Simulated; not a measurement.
# TaCuN2, HSE06: a self-consistent calculation at fixed positions

Program: an electronic-structure code (development build), plane waves with its own PAW datasets. The cell matches entry 4030363 of the Crystallography Open Database, at 1.040 times its volume per atom.

## Input

Lengths are in Å, energies in eV and positions fractional. Keys for the starting density, mixing and convergence are left out.

```yaml
crystal:
  lattice:
    - [3.176814, 0.0, 0.0]
    - [-1.588407, 2.751206, 0.0]
    - [0.0, -1.834134, 5.88832]
  atoms:
    - { symbol: Ta, position: [0.5, 0.0, 0.5] }
    - { symbol: Cu, position: [0.0, 0.0, 0.0], spin: 1.0 }
    - { symbol: "N", position: [0.119, 0.238, 0.357] }
    - { symbol: "N", position: [0.881, 0.762, 0.643] }
kpoints:
  mp_grid: { grid: [4, 4, 2], shift: [0, 0, 0] }
magnetization:
  spin_polarized: true
scf:
  occupations: { method: fermi_dirac }
hamiltonian:
  pseudopotentials: { kind: paw }
  xc: hse06
basis:
  ecutwfc: 420
```

## Result

The hybrid ran on the mesh above. Its free energy and density were then corrected to a 7×7×3 mesh, by adding the change that a PBE run showed between the two meshes.

- Free energy: -17325.8820 eV per cell, -4331.4705 eV per atom (its zero depends on the PAW datasets)
- Valence electrons: 42
- k-points at the start of the run: 14
- Spin: collinear, with every site's spin moment under 0.01 μB

Electrons near each atom are the smooth valence density's integral over a sphere (radii in Å: Ta 1.40, Cu 1.40, N 1.02). The spheres may overlap, only waves up to 11 Å⁻¹ are summed, and the values aren't ionic charges.

| Atom | Electrons |
|---|---|
| Ta 1 | 11.91 |
| Cu 2 | 18.39 |
| N 3 | 5.19 |
| N 4 | 5.19 |

Long-wave Fourier components of the smooth valence density, as its integral over the cell times exp(-iG·r), in electrons:

| h k l | d, Å | Re | Im |
|---|---|---|---|
| 0 0 1 | 5.888 | 1.32 | 0.00 |
| 0 0 2 | 2.944 | 19.3 | 0.00 |
| 0 1 -1 | 2.718 | 13.0 | 0.00 |
| 1 0 0 | 2.718 | 13.0 | 0.00 |
| 1 -1 0 | 2.718 | 13.0 | 0.00 |
| 0 1 0 | 2.627 | 19.5 | 0.00 |
| 1 0 -1 | 2.627 | 19.5 | 0.00 |
| 1 -1 1 | 2.627 | 19.5 | 0.00 |
| 0 1 -2 | 2.335 | 12.0 | 0.00 |
| 1 0 1 | 2.335 | 12.1 | 0.00 |
| 1 -1 -1 | 2.335 | 12.1 | 0.00 |
| 0 1 1 | 2.171 | 4.11 | 0.00 |
| 1 0 -2 | 2.171 | 4.10 | 0.00 |
| 1 -1 2 | 2.171 | 4.10 | 0.00 |

This state isn't known to be the ground state.
